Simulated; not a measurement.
# NH, PBE: a self-consistent calculation at fixed positions

Program: an electronic-structure code (development build), plane waves with its own PAW datasets. The system is an isolated atom, molecule or cluster in a periodic box.

## Input

Lengths are in Å, energies in eV and positions fractional. Keys for the starting density, mixing and convergence are left out.

```yaml
crystal:
  lattice:
    - [9.24256, 0.0, 0.0]
    - [0.0, 8.444166, 0.0]
    - [0.0, 0.0, 8.982266]
  atoms:
    - { symbol: "N", position: [0.459510088, 0.470199803, 0.534920822], spin: 2.0 }
    - { symbol: H, position: [0.540489912, 0.529800197, 0.465079178] }
kpoints:
  mp_grid: { grid: [1, 1, 1], shift: [0.0, 0.0, 0.0] }
magnetization:
  spin_polarized: true
scf:
  occupations: { method: fermi_dirac, width: 0.0437 }
hamiltonian:
  pseudopotentials: { kind: paw }
  xc: pbe
basis:
  ecutwfc: 420
```

## Result

- Free energy: -396.1363 eV per cell, -198.0682 eV per atom (its zero depends on the PAW datasets)
- Energy extrapolated to zero smearing: -396.1363 eV per cell
- Valence electrons: 6
- k-points at the start of the run: 1
- Spin: collinear
- Total spin moment of the cell: about 2.0 μB

Electrons near each atom are the smooth valence density's integral over a sphere (radii in Å: N 1.02, H 0.66). The spheres may overlap, only waves up to 11 Å⁻¹ are summed, and the values aren't ionic charges. The spin moments are the program's own, from other spheres that don't overlap.

| Atom | Electrons | Spin moment, μB |
|---|---|---|
| N 1 | 4.41 | 0.58 |
| H 2 | 0.84 | -0.01 |

Long-wave Fourier components of the smooth valence density, as its integral over the cell times exp(-iG·r), in electrons:

| h k l | d, Å | Re | Im |
|---|---|---|---|
| 1 0 0 | 9.243 | -5.50 | -1.08 |
| 0 0 1 | 8.982 | -5.54 | 0.93 |
| 0 1 0 | 8.444 | -5.54 | -0.79 |
| 1 0 1 | 6.441 | 5.40 | 0.14 |
| 1 0 -1 | 6.441 | 4.77 | 1.84 |
| 1 1 0 | 6.234 | 4.82 | 1.71 |
| 1 -1 0 | 6.234 | 5.35 | 0.27 |
| 0 1 1 | 6.152 | 5.35 | -0.13 |
| 0 1 -1 | 6.152 | 4.89 | 1.58 |
| 1 1 1 | 5.122 | -4.96 | -0.84 |
| 1 1 -1 | 5.122 | -3.96 | -2.30 |
| 1 -1 1 | 5.122 | -5.04 | 0.58 |
| 1 -1 -1 | 5.122 | -4.88 | -1.08 |
| 2 0 0 | 4.621 | 4.26 | 1.77 |

This state isn't known to be the ground state.
